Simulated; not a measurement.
# FeSe, r2SCAN: a self-consistent calculation at fixed positions

Program: an electronic-structure code (development build), plane waves with its own PAW datasets. The cell is a known structure type with other elements put in, at an estimated volume. It was generated, and needn't be a real material.

## Input

Lengths are in Å, energies in eV and positions fractional. Keys for the starting density, mixing and convergence are left out.

```yaml
crystal:
  lattice:
    - [0.0, 2.94221167, 2.94221167]
    - [2.94221167, 0.0, 2.94221167]
    - [2.94221167, 2.94221167, 0.0]
  atoms:
    - { symbol: Fe, position: [0.0, 0.0, 0.0], spin: 4.0 }
    - { symbol: Se, position: [0.25, 0.25, 0.25] }
kpoints:
  mp_grid: { grid: [5, 5, 5], shift: [0.0, 0.0, 0.0] }
magnetization:
  spin_polarized: true
scf:
  occupations: { method: fermi_dirac }
hamiltonian:
  pseudopotentials: { kind: paw }
  xc: r2scan
basis:
  ecutwfc: 500
```

## Result

- Free energy: -9964.3312 eV per cell, -4982.1656 eV per atom (its zero depends on the PAW datasets)
- Energy extrapolated to zero smearing: -9964.3073 eV per cell
- Valence electrons: 32
- k-points at the start of the run: 63 (the crystal's symmetry wasn't imposed)
- Spin: collinear
- Total spin moment of the cell: about 4.0 μB

Electrons near each atom are the smooth valence density's integral over a sphere (radii in Å: Fe 1.40, Se 1.40). The spheres may overlap, only waves up to 11 Å⁻¹ are summed, and the values aren't ionic charges. The spin moments are the program's own, from other spheres that don't overlap.

| Atom | Electrons | Spin moment, μB |
|---|---|---|
| Fe 1 | 15.09 | 3.53 |
| Se 2 | 15.16 | 0.14 |

Long-wave Fourier components of the smooth valence density, as the integral over the cell of the density times exp(-iG·r), in electrons:

| h k l | d, Å | Re | Im |
|---|---|---|---|
| 0 0 1 | 3.397 | 12.0 | -11.8 |
| 0 1 0 | 3.397 | 12.0 | -11.8 |
| 1 0 0 | 3.397 | 12.0 | -11.8 |
| 1 1 1 | 3.397 | 12.0 | 11.8 |
| 0 1 1 | 2.942 | 0.38 | 0.00 |
| 1 0 1 | 2.942 | 0.47 | 0.00 |
| 1 1 0 | 2.942 | 0.47 | 0.00 |
| 0 1 -1 | 2.080 | 16.9 | 0.00 |
| 1 0 -1 | 2.080 | 16.8 | 0.00 |
| 1 1 2 | 2.080 | 16.8 | 0.00 |
| 1 2 1 | 2.080 | 16.8 | 0.00 |
| 1 -1 0 | 2.080 | 16.8 | 0.00 |
| 2 1 1 | 2.080 | 16.9 | 0.00 |
| 0 1 2 | 1.774 | 7.39 | 6.79 |

This state isn't known to be the ground state.
